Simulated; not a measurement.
# F11Bi2Ag, r2SCAN: a self-consistent calculation at fixed positions

Program: an electronic-structure code (development build), plane waves with its own PAW datasets. The cell is a crystal's, with a point defect. It was generated, and needn't be a real material.

## Input

Lengths are in Å, energies in eV and positions fractional. Keys for the starting density, mixing and convergence are left out.

```yaml
crystal:
  lattice:
    - [5.18861, -0.024749, 0.056569]
    - [2.313492, 5.025658, 0.084127]
    - [0.248613, 2.381304, 8.725134]
  atoms:
    - { symbol: F, position: [0.364473, 0.227747, 0.205384] }
    - { symbol: F, position: [0.676434, 0.791384, 0.786136] }
    - { symbol: F, position: [0.135202, 0.714418, 0.280224] }
    - { symbol: F, position: [0.870194, 0.221692, 0.699979] }
    - { symbol: F, position: [0.325845, 0.168974, 0.903248] }
    - { symbol: F, position: [0.727707, 0.264723, 0.342484] }
    - { symbol: F, position: [0.251913, 0.748706, 0.620908] }
    - { symbol: Bi, position: [0.711186, 0.030183, 0.223073] }
    - { symbol: Bi, position: [0.244229, 0.016582, 0.777124] }
    - { symbol: F, position: [0.667853, 0.810795, 0.422335] }
    - { symbol: F, position: [0.357587, 0.207921, 0.599855] }
    - { symbol: F, position: [0.817394, 0.222394, 0.027312] }
    - { symbol: F, position: [0.199811, 0.793689, 0.940223] }
    - { symbol: Ag, position: [0.550003, 0.404596, 0.520621] }
kpoints:
  mp_grid: { grid: [4, 4, 2], shift: [0.0, 0.0, 0.5] }
magnetization:
  spin_polarized: false
scf:
  occupations: { method: fermi_dirac }
  lower_state_search: "off"
hamiltonian:
  pseudopotentials: { kind: paw }
  xc: r2scan
basis:
  ecutwfc: 500
```

## Result

- Free energy: -41318.9215 eV per cell, -2951.3515 eV per atom (its zero depends on the PAW datasets)
- Energy extrapolated to zero smearing: -41318.8573 eV per cell
- Valence electrons: 126
- k-points at the start of the run: 16
- Spin: not polarised

Electrons near each atom are the smooth valence density's integral over a sphere (radii in Å: F 0.96, Bi 1.40, Ag 1.40). The spheres may overlap, only waves up to 11 Å⁻¹ are summed, and the values aren't ionic charges.

| Atom | Electrons |
|---|---|
| F 1 | 6.99 |
| F 2 | 6.71 |
| F 3 | 6.64 |
| F 4 | 6.86 |
| F 5 | 6.92 |
| F 6 | 6.85 |
| F 7 | 6.67 |
| Bi 8 | 14.07 |
| Bi 9 | 14.57 |
| F 10 | 6.75 |
| F 11 | 6.97 |
| F 12 | 6.69 |
| F 13 | 6.91 |
| Ag 14 | 18.53 |

Long-wave Fourier components of the smooth valence density, as its integral over the cell times exp(-iG·r), in electrons:

| h k l | d, Å | Re | Im |
|---|---|---|---|
| 0 0 1 | 8.693 | -14.7 | 7.34 |
| 0 1 0 | 4.843 | 20.2 | -18.0 |
| 0 1 1 | 4.833 | 15.8 | 6.31 |
| 1 0 0 | 4.707 | -21.9 | -0.13 |
| 1 1 0 | 4.430 | 17.7 | 8.70 |
| 0 0 2 | 4.347 | -10.5 | 1.05 |
| 1 0 -1 | 4.292 | -2.91 | -9.91 |
| 1 1 1 | 4.256 | 19.4 | -7.93 |
| 1 0 1 | 4.002 | 38.5 | -8.77 |
| 0 1 -1 | 3.809 | 20.6 | -2.29 |
| 0 1 2 | 3.795 | -39.0 | 0.25 |
| 1 1 -1 | 3.696 | -38.3 | -4.43 |
| 1 1 2 | 3.412 | 23.9 | -9.54 |
| 1 0 -2 | 3.335 | -8.66 | -0.42 |

This state isn't known to be the ground state.
